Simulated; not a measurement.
# Sr2Se2S, PBE: a self-consistent calculation at fixed positions

Program: an electronic-structure code (development build), plane waves with its own PAW datasets. The cell is a crystal's, with a point defect. It was generated, and needn't be a real material.

## Input

Lengths are in Å, energies in eV and positions fractional. Keys for the starting density, mixing and convergence are left out.

```yaml
crystal:
  lattice:
    - [-3.042856, 6.546137, 3.404199]
    - [3.281414, 0.074794, 3.493169]
    - [3.329955, 3.403492, 0.026253]
  atoms:
    - { symbol: Sr, position: [0.002044, 0.982747, 0.001401] }
    - { symbol: Sr, position: [0.501207, 0.499445, 0.994409] }
    - { symbol: Se, position: [0.247716, 0.765815, 0.496321] }
    - { symbol: Se, position: [0.750009, 0.251603, 0.499507] }
    - { symbol: S, position: [0.365081, 0.076296, 0.863186] }
kpoints:
  mp_grid: { grid: [3, 4, 5], shift: [0.5, 0.0, 0.0] }
magnetization:
  spin_polarized: false
scf:
  occupations: { method: fermi_dirac }
  lower_state_search: "off"
hamiltonian:
  pseudopotentials: { kind: paw }
  xc: pbe
basis:
  ecutwfc: 420
```

## Result

- Free energy: -18935.0272 eV per cell, -3787.0054 eV per atom (its zero depends on the PAW datasets)
- Energy extrapolated to zero smearing: -18935.0128 eV per cell
- Valence electrons: 58
- k-points at the start of the run: 31
- Spin: not polarised

Electrons near each atom are the smooth valence density's integral over a sphere (radii in Å: Sr 1.40, Se 1.40, S 1.32). The spheres may overlap, only waves up to 11 Å⁻¹ are summed, and the values aren't ionic charges.

| Atom | Electrons |
|---|---|
| Sr 1 | 8.01 |
| Sr 2 | 8.06 |
| Se 3 | 14.97 |
| Se 4 | 14.97 |
| S 5 | 5.37 |

Long-wave Fourier components of the smooth valence density, as its integral over the cell times exp(-iG·r), in electrons:

| h k l | d, Å | Re | Im |
|---|---|---|---|
| 1 0 0 | 7.504 | -3.31 | -3.94 |
| 0 1 0 | 4.139 | 4.65 | -1.33 |
| 1 0 1 | 4.063 | 0.03 | -4.29 |
| 0 1 1 | 4.016 | 2.69 | 1.94 |
| 1 1 1 | 3.942 | -14.6 | -1.99 |
| 0 0 1 | 3.901 | -10.8 | 2.72 |
| 1 -1 0 | 3.818 | -14.1 | -5.88 |
| 2 0 0 | 3.752 | -13.6 | 3.01 |
| 1 1 0 | 3.457 | 31.5 | -1.93 |
| 2 0 1 | 3.316 | 31.0 | 2.32 |
| 1 -1 -1 | 3.242 | 30.2 | -1.14 |
| 2 1 1 | 3.127 | -0.99 | 2.52 |
| 1 0 -1 | 3.066 | -2.94 | 0.27 |
| 2 -1 0 | 2.958 | -2.78 | 1.31 |

This state isn't known to be the ground state.
